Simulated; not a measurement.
# Tl4O6C2, r2SCAN: a self-consistent calculation at fixed positions

Program: an electronic-structure code (development build), plane waves with its own PAW datasets. The cell is strained, with displaced atoms. It was generated, and needn't be a real material. It carries a charge of +1 e.

## Input

Lengths are in Å, energies in eV and positions fractional. Keys for the starting density, mixing and convergence are left out.

```yaml
crystal:
  lattice:
    - [0.005597, 5.208414, 0.013179]
    - [6.039278, -2.597676, -0.116354]
    - [-2.084606, 2.586223, -6.253198]
  atoms:
    - { symbol: Tl, position: [0.046585, 0.825069, 0.696798] }
    - { symbol: Tl, position: [0.940204, 0.179609, 0.306513] }
    - { symbol: Tl, position: [0.36658, 0.470915, 0.741822] }
    - { symbol: Tl, position: [0.639461, 0.529538, 0.264744] }
    - { symbol: O, position: [0.384757, 0.202059, 0.994859] }
    - { symbol: O, position: [0.189387, 0.798657, 0.995515] }
    - { symbol: O, position: [0.630952, 0.806137, 0.995974] }
    - { symbol: O, position: [0.806213, 0.196264, 0.996724] }
    - { symbol: O, position: [0.657758, 0.996811, 0.677862] }
    - { symbol: O, position: [0.336135, 0.997099, 0.324181] }
    - { symbol: C, position: [0.614202, 0.129499, 0.893337] }
    - { symbol: C, position: [0.390043, 0.872236, 0.100358] }
kpoints:
  mp_grid: { grid: [4, 3, 3], shift: [0.0, 0.5, 0.5] }
magnetization:
  spin_polarized: false
scf:
  occupations: { method: gaussian, width: 0.0101 }
  lower_state_search: "off"
hamiltonian:
  pseudopotentials: { kind: paw }
  xc: r2scan
total_charge: 1
basis:
  ecutwfc: 500
```

## Result

- Free energy: -49750.7437 eV per cell, -4145.8953 eV per atom (its zero depends on the PAW datasets)
- Energy extrapolated to zero smearing: -49750.7434 eV per cell
- Valence electrons: 95
- k-points at the start of the run: 19
- Spin: not polarised

Electrons near each atom are the smooth valence density's integral over a sphere (radii in Å: Tl 1.40, O 0.95, C 1.06). The spheres may overlap, only waves up to 11 Å⁻¹ are summed, and the values aren't ionic charges.

| Atom | Electrons |
|---|---|
| Tl 1 | 11.07 |
| Tl 2 | 11.07 |
| Tl 3 | 11.13 |
| Tl 4 | 11.12 |
| O 5 | 5.89 |
| O 6 | 5.87 |
| O 7 | 5.85 |
| O 8 | 5.94 |
| O 9 | 5.69 |
| O 10 | 5.64 |
| C 11 | 5.45 |
| C 12 | 5.10 |

Long-wave Fourier components of the smooth valence density, as the integral over the cell of the density times exp(-iG·r), in electrons:

| h k l | d, Å | Re | Im |
|---|---|---|---|
| 0 0 1 | 6.297 | 13.8 | 0.84 |
| 0 1 0 | 5.766 | 11.3 | 0.03 |
| 0 1 -1 | 5.075 | 14.5 | -0.47 |
| 1 0 0 | 4.643 | -8.35 | 1.37 |
| 1 -1 1 | 4.625 | -9.26 | 1.10 |
| 1 -1 0 | 4.277 | 2.15 | -0.18 |
| 1 0 1 | 4.266 | 0.02 | -0.41 |
| 0 1 1 | 3.733 | -5.61 | 0.45 |
| 1 0 -1 | 3.365 | -15.5 | 0.28 |
| 1 -1 2 | 3.347 | -16.0 | -0.14 |
| 0 1 -2 | 3.194 | -0.65 | 0.07 |
| 1 1 0 | 3.190 | 13.7 | 0.84 |
| 1 -2 1 | 3.183 | 15.9 | 0.76 |
| 0 0 2 | 3.148 | -11.4 | 1.92 |

This state isn't known to be the ground state.
